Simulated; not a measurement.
# ZnCu2S4, PBE +U: a self-consistent calculation at fixed positions

Program: an electronic-structure code (development build), plane waves with its own PAW datasets. The cell is a known structure type with other elements put in, then strained and with its atoms displaced. It was generated, and needn't be a real material.

## Input

Lengths are in Å, energies in eV and positions fractional. Keys for the starting density, mixing and convergence are left out.

```yaml
crystal:
  lattice:
    - [-0.011029, 5.501915, -0.001906]
    - [5.516735, -0.011029, 0.00601]
    - [2.747295, 2.747206, -5.081909]
  atoms:
    - { symbol: Zn, position: [0.99679, 0.023274, 0.985649] }
    - { symbol: Cu, position: [0.017291, 0.570759, 0.949943] }
    - { symbol: Cu, position: [0.465534, 0.010255, 0.005109] }
    - { symbol: S, position: [0.390501, 0.403537, 0.74494] }
    - { symbol: S, position: [0.618712, 0.107802, 0.250241] }
    - { symbol: S, position: [0.838213, 0.860886, 0.789993] }
    - { symbol: S, position: [0.066277, 0.627754, 0.259388] }
kpoints:
  mp_grid: { grid: [4, 4, 4], shift: [0.5, 0.5, 0.5] }
magnetization:
  spin_polarized: true
scf:
  occupations: { method: cold, width: 0.0459 }
hamiltonian:
  pseudopotentials: { kind: paw }
  xc: pbe
  hubbard: { projectors: atomic, sites: [{ species: Cu, l: d, u_eff: 5.13 }] }
basis:
  ecutwfc: 420
```

## Result

- Free energy: -20175.2747 eV per cell, -2882.1821 eV per atom (its zero depends on the PAW datasets)
- Energy extrapolated to zero smearing: -20175.2742 eV per cell
- Valence electrons: 74
- k-points at the start of the run: 32
- Spin: collinear, with every site's spin moment under 0.01 μB

Electrons near each atom are the smooth valence density's integral over a sphere (radii in Å: Zn 1.40, Cu 1.40, S 1.32). The spheres may overlap, only waves up to 11 Å⁻¹ are summed, and the values aren't ionic charges.

| Atom | Electrons |
|---|---|
| Zn 1 | 11.72 |
| Cu 2 | 18.98 |
| Cu 3 | 18.73 |
| S 4 | 5.16 |
| S 5 | 5.14 |
| S 6 | 5.46 |
| S 7 | 5.18 |

Long-wave Fourier components of the smooth valence density, as its integral over the cell times exp(-iG·r), in electrons:

| h k l | d, Å | Re | Im |
|---|---|---|---|
| 0 0 1 | 5.084 | 44.2 | 5.51 |
| 0 1 0 | 4.853 | 11.3 | 5.96 |
| 0 1 1 | 4.845 | 10.8 | -0.51 |
| 1 0 1 | 4.840 | 10.8 | 0.68 |
| 1 0 0 | 4.838 | 10.1 | -3.13 |
| 1 -1 0 | 3.904 | -20.8 | -8.46 |
| 1 1 1 | 3.888 | -22.0 | 3.76 |
| 1 -1 1 | 3.099 | -18.4 | 0.19 |
| 1 -1 -1 | 3.093 | -18.1 | -14.5 |
| 1 1 0 | 3.090 | -20.0 | 14.8 |
| 1 1 2 | 3.087 | -20.9 | -12.5 |
| 0 1 -1 | 2.891 | 12.6 | 8.57 |
| 1 0 2 | 2.887 | 5.61 | 6.61 |
| 0 1 2 | 2.885 | 7.53 | -3.97 |

This state isn't known to be the ground state.
